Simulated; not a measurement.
# K3Sb, PBE: a self-consistent calculation at fixed positions

Program: an electronic-structure code (development build), plane waves with its own PAW datasets. The cell is strained, with displaced atoms. It was generated, and needn't be a real material.

## Input

Lengths are in Å, energies in eV and positions fractional. Keys for the starting density, mixing and convergence are left out.

```yaml
crystal:
  lattice:
    - [-0.01945, 4.116697, 4.145808]
    - [4.227329, -0.113632, 4.23999]
    - [4.187674, 4.171224, -0.073976]
  atoms:
    - { symbol: K, position: [0.478591, 0.51416, 0.50299] }
    - { symbol: K, position: [0.761015, 0.790305, 0.730635] }
    - { symbol: Sb, position: [0.949703, 0.99213, 0.01692] }
    - { symbol: K, position: [0.232769, 0.275462, 0.234881] }
kpoints:
  mp_grid: { grid: [4, 4, 4], shift: [0.0, 0.0, 0.0] }
magnetization:
  spin_polarized: false
scf:
  occupations: { method: methfessel_paxton, width: 0.0317 }
  lower_state_search: "off"
hamiltonian:
  pseudopotentials: { kind: paw }
  xc: pbe
basis:
  ecutwfc: 420
```

## Result

- Free energy: -11099.2164 eV per cell, -2774.8041 eV per atom (its zero depends on the PAW datasets)
- Energy extrapolated to zero smearing: -11099.2164 eV per cell
- Valence electrons: 42
- k-points at the start of the run: 36
- Spin: not polarised

Electrons near each atom are the smooth valence density's integral over a sphere (radii in Å: K 1.40, Sb 1.40). The spheres may overlap, only waves up to 11 Å⁻¹ are summed, and the values aren't ionic charges.

| Atom | Electrons |
|---|---|
| K 1 | 7.82 |
| K 2 | 7.87 |
| Sb 3 | 13.09 |
| K 4 | 7.86 |

Long-wave Fourier components of the smooth valence density, as its integral over the cell times exp(-iG·r), in electrons:

| h k l | d, Å | Re | Im |
|---|---|---|---|
| 0 1 0 | 4.963 | 6.14 | 1.10 |
| 0 0 1 | 4.901 | 5.21 | -1.20 |
| 1 0 0 | 4.818 | 6.07 | 2.91 |
| 1 1 1 | 4.788 | 3.34 | 3.08 |
| 1 1 0 | 4.227 | 4.49 | 6.68 |
| 0 1 1 | 4.217 | 4.91 | -0.08 |
| 1 0 1 | 4.198 | 4.73 | 1.46 |
| 0 1 -1 | 3.040 | 23.5 | -2.12 |
| 1 -1 0 | 2.996 | 23.1 | 5.68 |
| 1 2 1 | 2.992 | 22.9 | -0.42 |
| 1 0 -1 | 2.979 | 22.8 | 3.47 |
| 1 1 2 | 2.955 | 23.4 | 1.67 |
| 2 1 1 | 2.921 | 21.6 | 4.90 |
| 1 2 0 | 2.582 | 1.15 | 3.86 |

This state isn't known to be the ground state.
